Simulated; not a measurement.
# NaWO3, PBE: a self-consistent calculation at fixed positions

Program: an electronic-structure code (development build), plane waves with its own PAW datasets. The cell is strained, with displaced atoms. It was generated, and needn't be a real material.

## Input

Lengths are in Å, energies in eV and positions fractional. Keys for the starting density, mixing and convergence are left out.

```yaml
crystal:
  lattice:
    - [3.937587, 0.015686, 0.011289]
    - [0.015686, 3.84477, -0.018298]
    - [0.011289, -0.018298, 3.856733]
  atoms:
    - { symbol: Na, position: [0.986029, 0.011282, 0.013353] }
    - { symbol: W, position: [0.51934, 0.505424, 0.531446] }
    - { symbol: O, position: [0.48322, 0.456385, 0.0051] }
    - { symbol: O, position: [0.995262, 0.534127, 0.479498] }
    - { symbol: O, position: [0.488242, 0.982801, 0.498357] }
kpoints:
  mp_grid: { grid: [5, 5, 5], shift: [0.0, 0.5, 0.5] }
magnetization:
  spin_polarized: false
scf:
  occupations: { method: fermi_dirac }
  lower_state_search: "off"
hamiltonian:
  pseudopotentials: { kind: paw }
  xc: pbe
basis:
  ecutwfc: 420
```

## Result

- Free energy: -13576.1648 eV per cell, -2715.2330 eV per atom (its zero depends on the PAW datasets)
- Energy extrapolated to zero smearing: -13576.1424 eV per cell
- Valence electrons: 41
- k-points at the start of the run: 63
- Spin: not polarised

Electrons near each atom are the smooth valence density's integral over a sphere (radii in Å: Na 1.40, W 1.40, O 0.95). The spheres may overlap, only waves up to 11 Å⁻¹ are summed, and the values aren't ionic charges.

| Atom | Electrons |
|---|---|
| Na 1 | 8.26 |
| W 2 | 13.49 |
| O 3 | 5.82 |
| O 4 | 5.78 |
| O 5 | 5.83 |

Long-wave Fourier components of the smooth valence density, as the integral over the cell of the density times exp(-iG·r), in electrons:

| h k l | d, Å | Re | Im |
|---|---|---|---|
| 1 0 0 | 3.937 | -6.87 | 1.00 |
| 0 0 1 | 3.857 | -6.67 | 0.30 |
| 0 1 0 | 3.845 | -6.55 | 0.05 |
| 1 0 1 | 2.763 | 8.40 | -2.71 |
| 1 1 0 | 2.762 | 8.45 | 0.65 |
| 1 0 -1 | 2.747 | 8.57 | 1.70 |
| 1 -1 0 | 2.740 | 8.55 | -1.14 |
| 0 1 -1 | 2.736 | 8.50 | -1.96 |
| 0 1 1 | 2.710 | 8.41 | -4.34 |
| 1 1 -1 | 2.248 | 10.9 | 1.31 |
| 1 -1 1 | 2.245 | 11.3 | 2.30 |
| 1 1 1 | 2.243 | 11.4 | 2.99 |
| 1 -1 -1 | 2.222 | 11.1 | 0.61 |
| 2 0 0 | 1.969 | 17.7 | 1.24 |

This state isn't known to be the ground state.
